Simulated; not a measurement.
# C4S4Hg6, r2SCAN: a self-consistent calculation at fixed positions

Program: an electronic-structure code (development build), plane waves with its own PAW datasets. The cell is a known structure type with other elements put in, at an estimated volume. It was generated, and needn't be a real material.

## Input

Lengths are in Å, energies in eV and positions fractional. Keys for the starting density, mixing and convergence are left out.

```yaml
crystal:
  lattice:
    - [-4.142112, 4.142112, 4.142112]
    - [4.142112, -4.142112, 4.142112]
    - [4.142112, 4.142112, -4.142112]
  atoms:
    - { symbol: C, position: [0.044, 0.044, 0.044] }
    - { symbol: C, position: [0.5, 0.0, 0.456] }
    - { symbol: C, position: [0.456, 0.5, 0.0] }
    - { symbol: C, position: [0.0, 0.456, 0.5] }
    - { symbol: S, position: [0.536, 0.536, 0.536] }
    - { symbol: S, position: [0.5, 0.0, 0.964] }
    - { symbol: S, position: [0.964, 0.5, 0.0] }
    - { symbol: S, position: [0.0, 0.964, 0.5] }
    - { symbol: Hg, position: [0.25, 0.548, 0.298] }
    - { symbol: Hg, position: [0.75, 0.952, 0.202] }
    - { symbol: Hg, position: [0.298, 0.25, 0.548] }
    - { symbol: Hg, position: [0.202, 0.75, 0.952] }
    - { symbol: Hg, position: [0.548, 0.298, 0.25] }
    - { symbol: Hg, position: [0.952, 0.202, 0.75] }
kpoints:
  mp_grid: { grid: [3, 3, 3], shift: [0.5, 0.5, 0.5] }
magnetization:
  spin_polarized: false
scf:
  occupations: { method: fermi_dirac }
  lower_state_search: "off"
hamiltonian:
  pseudopotentials: { kind: paw }
  xc: r2scan
basis:
  ecutwfc: 500
```

## Result

- Free energy: -87567.7780 eV per cell, -6254.8413 eV per atom (its zero depends on the PAW datasets)
- Energy extrapolated to zero smearing: -87567.5424 eV per cell
- Valence electrons: 160
- k-points at the start of the run: 4
- Spin: not polarised

Electrons near each atom are the smooth valence density's integral over a sphere (radii in Å: C 1.06, S 1.32, Hg 1.40). The spheres may overlap, only waves up to 11 Å⁻¹ are summed, and the values aren't ionic charges.

| Atom | Electrons |
|---|---|
| C 1 | 3.09 |
| C 2 | 3.09 |
| C 3 | 3.09 |
| C 4 | 3.09 |
| S 5 | 5.74 |
| S 6 | 5.74 |
| S 7 | 5.74 |
| S 8 | 5.74 |
| Hg 9 | 18.86 |
| Hg 10 | 18.86 |
| Hg 11 | 18.86 |
| Hg 12 | 18.86 |
| Hg 13 | 18.86 |
| Hg 14 | 18.86 |

Long-wave Fourier components of the smooth valence density, as its integral over the cell times exp(-iG·r), in electrons:

| h k l | d, Å | Re | Im |
|---|---|---|---|
| 0 0 1 | 5.858 | 0.00 | -22.6 |
| 0 1 0 | 5.858 | 0.00 | -22.6 |
| 0 1 -1 | 5.858 | 0.00 | 22.6 |
| 1 0 0 | 5.858 | 0.00 | -22.6 |
| 1 0 -1 | 5.858 | 0.00 | -22.6 |
| 1 -1 0 | 5.858 | 0.00 | 22.6 |
| 1 1 -1 | 4.142 | -28.6 | 0.00 |
| 1 -1 1 | 4.142 | -28.6 | 0.00 |
| 1 -1 -1 | 4.142 | -28.6 | 0.00 |
| 0 1 1 | 3.382 | 14.7 | 31.4 |
| 0 1 -2 | 3.382 | 14.7 | 31.4 |
| 1 0 1 | 3.382 | 14.7 | 31.4 |
| 1 0 -2 | 3.382 | -14.7 | -31.4 |
| 1 -2 0 | 3.382 | 14.7 | 31.4 |

This state isn't known to be the ground state.
